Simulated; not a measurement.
# CaEuO6NH3, r2SCAN: a self-consistent calculation at fixed positions

Program: an electronic-structure code (development build), plane waves with its own PAW datasets. The cell is a crystal's, with a point defect. It was generated, and needn't be a real material.

## Input

Lengths are in Å, energies in eV and positions fractional. Keys for the starting density, mixing and convergence are left out.

```yaml
crystal:
  lattice:
    - [3.407147, 5.842113, -0.024157]
    - [-3.373469, 5.822669, -0.032626]
    - [0.004564, -0.017666, 3.654188]
  atoms:
    - { symbol: Ca, position: [0.653988, 0.669427, 0.977784] }
    - { symbol: Eu, position: [0.338032, 0.332862, 0.955998] }
    - { symbol: O, position: [0.986545, 0.185035, 0.012544] }
    - { symbol: O, position: [0.179491, 0.820733, 0.986901] }
    - { symbol: O, position: [0.808024, 0.010518, 0.012807] }
    - { symbol: "N", position: [0.991489, 0.016973, 0.033962] }
    - { symbol: O, position: [0.43661, 0.027502, 0.517914] }
    - { symbol: O, position: [0.987672, 0.557676, 0.509711] }
    - { symbol: O, position: [0.552722, 0.48064, 0.516666] }
    - { symbol: H, position: [0.311787, 0.004346, 0.483522] }
    - { symbol: H, position: [0.002668, 0.703352, 0.485831] }
    - { symbol: H, position: [0.70103, 0.273485, 0.486773] }
kpoints:
  mp_grid: { grid: [3, 3, 5], shift: [0.5, 0.5, 0.5] }
magnetization:
  spin_polarized: false
scf:
  occupations: { method: fermi_dirac }
  lower_state_search: standard
hamiltonian:
  pseudopotentials: { kind: paw }
  xc: r2scan
basis:
  ecutwfc: 500
```

## Result

- Free energy: -14440.1139 eV per cell, -1203.3428 eV per atom (its zero depends on the PAW datasets)
- Energy extrapolated to zero smearing: -14440.0157 eV per cell
- Valence electrons: 71
- k-points at the start of the run: 23
- Spin: not polarised

Electrons near each atom are the smooth valence density's integral over a sphere (radii in Å: Ca 1.40, Eu 1.40, O 0.95, N 1.02, H 0.66). The spheres may overlap, only waves up to 11 Å⁻¹ are summed, and the values aren't ionic charges.

| Atom | Electrons |
|---|---|
| Ca 1 | 8.27 |
| Eu 2 | 14.63 |
| O 3 | 6.34 |
| O 4 | 5.90 |
| O 5 | 6.00 |
| N 6 | 7.12 |
| O 7 | 5.87 |
| O 8 | 5.74 |
| O 9 | 5.61 |
| H 10 | 1.14 |
| H 11 | 0.89 |
| H 12 | 0.59 |

Long-wave Fourier components of the smooth valence density, as its integral over the cell times exp(-iG·r), in electrons:

| h k l | d, Å | Re | Im |
|---|---|---|---|
| 1 0 0 | 5.877 | -2.53 | -4.33 |
| 0 1 0 | 5.847 | -1.52 | -5.63 |
| 1 1 0 | 5.832 | -0.79 | 4.39 |
| 0 0 1 | 3.654 | 18.3 | 4.08 |
| 1 -1 0 | 3.390 | 14.7 | -2.15 |
| 2 1 0 | 3.381 | 15.3 | 3.22 |
| 1 2 0 | 3.365 | 14.6 | 0.17 |
| 1 1 -1 | 3.110 | 10.3 | 6.50 |
| 0 1 -1 | 3.109 | 6.84 | -1.32 |
| 1 0 -1 | 3.107 | 4.19 | 0.64 |
| 1 0 1 | 3.099 | 8.99 | -6.40 |
| 0 1 1 | 3.089 | 8.68 | -7.25 |
| 1 1 1 | 3.083 | 7.25 | 1.35 |
| 2 0 0 | 2.938 | 5.56 | 5.16 |

This state isn't known to be the ground state.
